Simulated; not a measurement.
# Er4In2, r2SCAN: a self-consistent calculation at fixed positions

Program: an electronic-structure code (development build), plane waves with its own PAW datasets. The cell matches entry 1524048 of the Crystallography Open Database, at 1.022 times its volume per atom.

## Input

Lengths are in Å, energies in eV and positions fractional. Keys for the starting density, mixing and convergence are left out.

```yaml
crystal:
  lattice:
    - [5.3336026, 0.0, 0.0]
    - [-2.6668013, 4.6190308, 0.0]
    - [0.0, 0.0, 6.62797075]
  atoms:
    - { symbol: Er, position: [0.0, 0.0, 0.0], spin: 3.0 }
    - { symbol: Er, position: [0.0, 0.0, 0.5], spin: -3.0 }
    - { symbol: Er, position: [0.3333, 0.6667, 0.75], spin: 3.0 }
    - { symbol: Er, position: [0.6666, 0.3333, 0.25], spin: -3.0 }
    - { symbol: In, position: [0.3333, 0.6667, 0.25], spin: 0.0 }
    - { symbol: In, position: [0.6666, 0.3333, 0.75], spin: 0.0 }
kpoints:
  mp_grid: { grid: [4, 4, 3], shift: [0.0, 0.0, 0.5] }
magnetization:
  spin_polarized: true
scf:
  occupations: { method: gaussian, width: 0.0168 }
hamiltonian:
  pseudopotentials: { kind: paw }
  xc: r2scan
basis:
  ecutwfc: 500
```

## Result

- Free energy: -59624.9299 eV per cell, -9937.4883 eV per atom (its zero depends on the PAW datasets)
- Energy extrapolated to zero smearing: -59624.9295 eV per cell
- Valence electrons: 114
- k-points at the start of the run: 26
- Spin: collinear
- Total spin moment of the cell: about 0.1 μB

Electrons near each atom are the smooth valence density's integral over a sphere (radii in Å: Er 1.40, In 1.40). The spheres may overlap, only waves up to 11 Å⁻¹ are summed, and the values aren't ionic charges. The spin moments are the program's own, from other spheres that don't overlap.

| Atom | Electrons | Spin moment, μB |
|---|---|---|
| Er 1 | 19.82 | 2.95 |
| Er 2 | 19.82 | -2.92 |
| Er 3 | 19.82 | 2.91 |
| Er 4 | 19.82 | -2.90 |
| In 5 | 11.60 | -0.01 |
| In 6 | 11.60 | 0.01 |

Long-wave Fourier components of the smooth valence density, as its integral over the cell times exp(-iG·r), in electrons:

| h k l | d, Å | Re | Im |
|---|---|---|---|
| 1 0 0 | 4.619 | 7.69 | -0.01 |
| 1 -1 0 | 4.619 | 7.70 | -0.01 |
| 0 1 0 | 4.619 | 7.71 | 0.00 |
| 1 0 1 | 3.790 | 12.6 | 0.00 |
| 1 0 -1 | 3.790 | -12.6 | 0.00 |
| 1 -1 1 | 3.790 | -12.6 | 0.00 |
| 1 -1 -1 | 3.790 | 12.6 | 0.01 |
| 0 1 1 | 3.790 | -12.6 | 0.00 |
| 0 1 -1 | 3.790 | 12.6 | 0.00 |
| 0 0 2 | 3.314 | -16.6 | 0.01 |
| 1 0 2 | 2.693 | 46.7 | 0.01 |
| 1 0 -2 | 2.693 | 46.6 | 0.01 |
| 1 -1 2 | 2.693 | 46.7 | 0.01 |
| 1 -1 -2 | 2.693 | 46.7 | 0.01 |

This state isn't known to be the ground state. An open f shell has many self-consistent states, and a run often ends in a higher one.
